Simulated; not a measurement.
# CuI, r2SCAN: a self-consistent calculation at fixed positions

Program: an electronic-structure code (development build), plane waves with its own PAW datasets. The cell is a known structure type with other elements put in, at an estimated volume. It was generated, and needn't be a real material.

## Input

Lengths are in Å, energies in eV and positions fractional. Keys for the starting density, mixing and convergence are left out.

```yaml
crystal:
  lattice:
    - [4.181557, 0.0, 0.0]
    - [0.0, 4.181557, 0.0]
    - [0.0, 0.0, 4.181557]
  atoms:
    - { symbol: Cu, position: [0.0, 0.0, 0.0] }
    - { symbol: I, position: [0.5, 0.5, 0.5] }
kpoints:
  mp_grid: { grid: [4, 4, 4], shift: [0.0, 0.0, 0.0] }
magnetization:
  spin_polarized: false
scf:
  occupations: { method: fermi_dirac, width: 0.0919 }
  lower_state_search: "off"
hamiltonian:
  pseudopotentials: { kind: paw }
  xc: r2scan
basis:
  ecutwfc: 500
```

## Result

- Free energy: -14157.4678 eV per cell, -7078.7339 eV per atom (its zero depends on the PAW datasets)
- Energy extrapolated to zero smearing: -14157.4610 eV per cell
- Valence electrons: 36
- k-points at the start of the run: 10
- Spin: not polarised

Electrons near each atom are the smooth valence density's integral over a sphere (radii in Å: Cu 1.40, I 1.40). The spheres may overlap, only waves up to 11 Å⁻¹ are summed, and the values aren't ionic charges.

| Atom | Electrons |
|---|---|
| Cu 1 | 17.74 |
| I 2 | 14.93 |

Long-wave Fourier components of the smooth valence density, as its integral over the cell times exp(-iG·r), in electrons:

| h k l | d, Å | Re | Im |
|---|---|---|---|
| 0 0 1 | 4.182 | 3.50 | 0.00 |
| 0 1 0 | 4.182 | 3.50 | 0.00 |
| 1 0 0 | 4.182 | 3.50 | 0.00 |
| 0 1 1 | 2.957 | 24.4 | 0.00 |
| 0 1 -1 | 2.957 | 24.4 | 0.00 |
| 1 0 1 | 2.957 | 24.4 | 0.00 |
| 1 0 -1 | 2.957 | 24.4 | 0.00 |
| 1 1 0 | 2.957 | 24.4 | 0.00 |
| 1 -1 0 | 2.957 | 24.4 | 0.00 |
| 1 1 1 | 2.414 | 5.04 | 0.00 |
| 1 1 -1 | 2.414 | 5.04 | 0.00 |
| 1 -1 1 | 2.414 | 5.04 | 0.00 |
| 1 -1 -1 | 2.414 | 5.04 | 0.00 |
| 0 0 2 | 2.091 | 18.8 | 0.00 |

This state isn't known to be the ground state.
